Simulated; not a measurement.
# TbCo2Ge2, a composed functional: a self-consistent calculation at fixed positions

Program: an electronic-structure code (development build), plane waves with its own PAW datasets. The cell is a known structure type with other elements put in, at an estimated volume. It was generated, and needn't be a real material.

## Input

Lengths are in Å, energies in eV and positions fractional. Keys for the starting density, mixing and convergence are left out.

```yaml
crystal:
  lattice:
    - [0.0, 4.109061, 0.0]
    - [4.109061, 0.0, 0.0]
    - [2.05453, 2.05453, -4.997936]
  atoms:
    - { symbol: Tb, position: [0.0, 0.0, 0.0] }
    - { symbol: Co, position: [0.75, 0.25, 0.5] }
    - { symbol: Co, position: [0.25, 0.75, 0.5] }
    - { symbol: Ge, position: [0.375, 0.375, 0.25] }
    - { symbol: Ge, position: [0.625, 0.625, 0.75] }
kpoints:
  mp_grid: { grid: [5, 5, 4], shift: [0.0, 0.0, 0.0] }
magnetization:
  spin_polarized: false
scf:
  occupations: { method: fermi_dirac, width: 0.0577 }
  lower_state_search: "off"
hamiltonian:
  pseudopotentials: { kind: paw }
  xc:
    exchange: { pbe: { weight: 1.0, kappa: 0.838, mu: 0.1499 } }
    correlation: { pbe: { weight: 1.0, beta: 0.0577 } }
basis:
  ecutwfc: 420
```

## Result

- Free energy: -28590.5358 eV per cell, -5718.1072 eV per atom (its zero depends on the PAW datasets)
- Energy extrapolated to zero smearing: -28590.3053 eV per cell
- Valence electrons: 81
- k-points at the start of the run: 33
- Spin: not polarised

Electrons near each atom are the smooth valence density's integral over a sphere (radii in Å: Tb 1.40, Co 1.39, Ge 1.40). The spheres may overlap, only waves up to 11 Å⁻¹ are summed, and the values aren't ionic charges.

| Atom | Electrons |
|---|---|
| Tb 1 | 16.95 |
| Co 2 | 16.76 |
| Co 3 | 16.76 |
| Ge 4 | 13.29 |
| Ge 5 | 13.29 |

Long-wave Fourier components of the smooth valence density, as its integral over the cell times exp(-iG·r), in electrons:

| h k l | d, Å | Re | Im |
|---|---|---|---|
| 0 0 1 | 4.998 | -14.8 | 0.00 |
| 0 1 0 | 3.800 | -1.79 | 0.00 |
| 0 1 1 | 3.800 | -1.79 | 0.00 |
| 1 0 0 | 3.800 | -1.79 | 0.00 |
| 1 0 1 | 3.800 | -1.79 | 0.00 |
| 1 1 1 | 2.905 | 5.49 | 0.00 |
| 1 -1 0 | 2.905 | 5.49 | 0.00 |
| 0 1 2 | 2.588 | 22.7 | 0.00 |
| 0 1 -1 | 2.588 | 22.7 | 0.00 |
| 1 0 2 | 2.588 | 22.7 | 0.00 |
| 1 0 -1 | 2.588 | 22.7 | 0.00 |
| 1 1 0 | 2.512 | 32.6 | 0.00 |
| 1 1 2 | 2.512 | 32.6 | 0.00 |
| 1 -1 1 | 2.512 | 32.6 | 0.00 |

This state isn't known to be the ground state.
